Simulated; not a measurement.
# LaSe, HSE06 with spin-orbit coupling: a self-consistent calculation at fixed positions

Program: an electronic-structure code (development build), plane waves with its own PAW datasets. The cell is a known structure type with other elements put in, then strained and with its atoms displaced. It was generated, and needn't be a real material.

## Input

Lengths are in Å, energies in eV and positions fractional. Keys for the starting density, mixing and convergence are left out.

```yaml
crystal:
  lattice:
    - [0.001557, 3.154178, 3.036965]
    - [3.010993, 0.097856, 2.940666]
    - [3.065862, 3.112748, 0.042987]
  atoms:
    - { symbol: La, position: [0.994283, 0.0927, 0.963022] }
    - { symbol: Se, position: [0.506456, 0.472079, 0.478896] }
kpoints:
  mp_grid: { grid: [3, 3, 3], shift: [0, 0, 0] }
magnetization:
  noncollinear: true
  spin_orbit: true
scf:
  occupations: { method: fermi_dirac, width: 0.0528 }
hamiltonian:
  pseudopotentials: { kind: paw_fr }
  xc: hse06
basis:
  ecutwfc: 420
```

## Result

The hybrid ran on the mesh above. Its free energy and density were then corrected to a 5×5×5 mesh, by adding the change that a PBE run showed between the two meshes.

- Free energy: -11726.3543 eV per cell, -5863.1772 eV per atom (its zero depends on the PAW datasets)
- Valence electrons: 27
- k-points at the start of the run: 14
- Spin: spinor wavefunctions, with every site's spin moment under 0.01 μB

Electrons near each atom are the smooth valence density's integral over a sphere (radii in Å: La 1.40, Se 1.40). The spheres may overlap, only waves up to 11 Å⁻¹ are summed, and the values aren't ionic charges.

| Atom | Electrons |
|---|---|
| La 1 | 8.27 |
| Se 2 | 15.28 |

Long-wave Fourier components of the smooth valence density, as its integral over the cell times exp(-iG·r), in electrons:

| h k l | d, Å | Re | Im |
|---|---|---|---|
| 1 0 0 | 3.550 | -6.96 | 0.68 |
| 1 1 1 | 3.550 | -6.77 | -4.81 |
| 0 0 1 | 3.484 | -7.01 | -0.43 |
| 0 1 0 | 3.401 | -7.56 | -4.75 |
| 1 0 1 | 3.082 | 15.1 | 2.13 |
| 0 1 1 | 3.037 | 14.3 | 1.95 |
| 1 1 0 | 2.965 | 14.0 | -0.55 |
| 2 1 1 | 2.188 | 10.1 | 1.41 |
| 1 1 2 | 2.184 | 9.71 | 3.16 |
| 1 -1 0 | 2.143 | 9.60 | -0.76 |
| 1 0 -1 | 2.141 | 9.88 | -1.76 |
| 1 2 1 | 2.102 | 8.43 | 2.22 |
| 0 1 -1 | 2.089 | 9.24 | -0.83 |
| 2 1 2 | 1.880 | -5.67 | -2.64 |

This state isn't known to be the ground state.
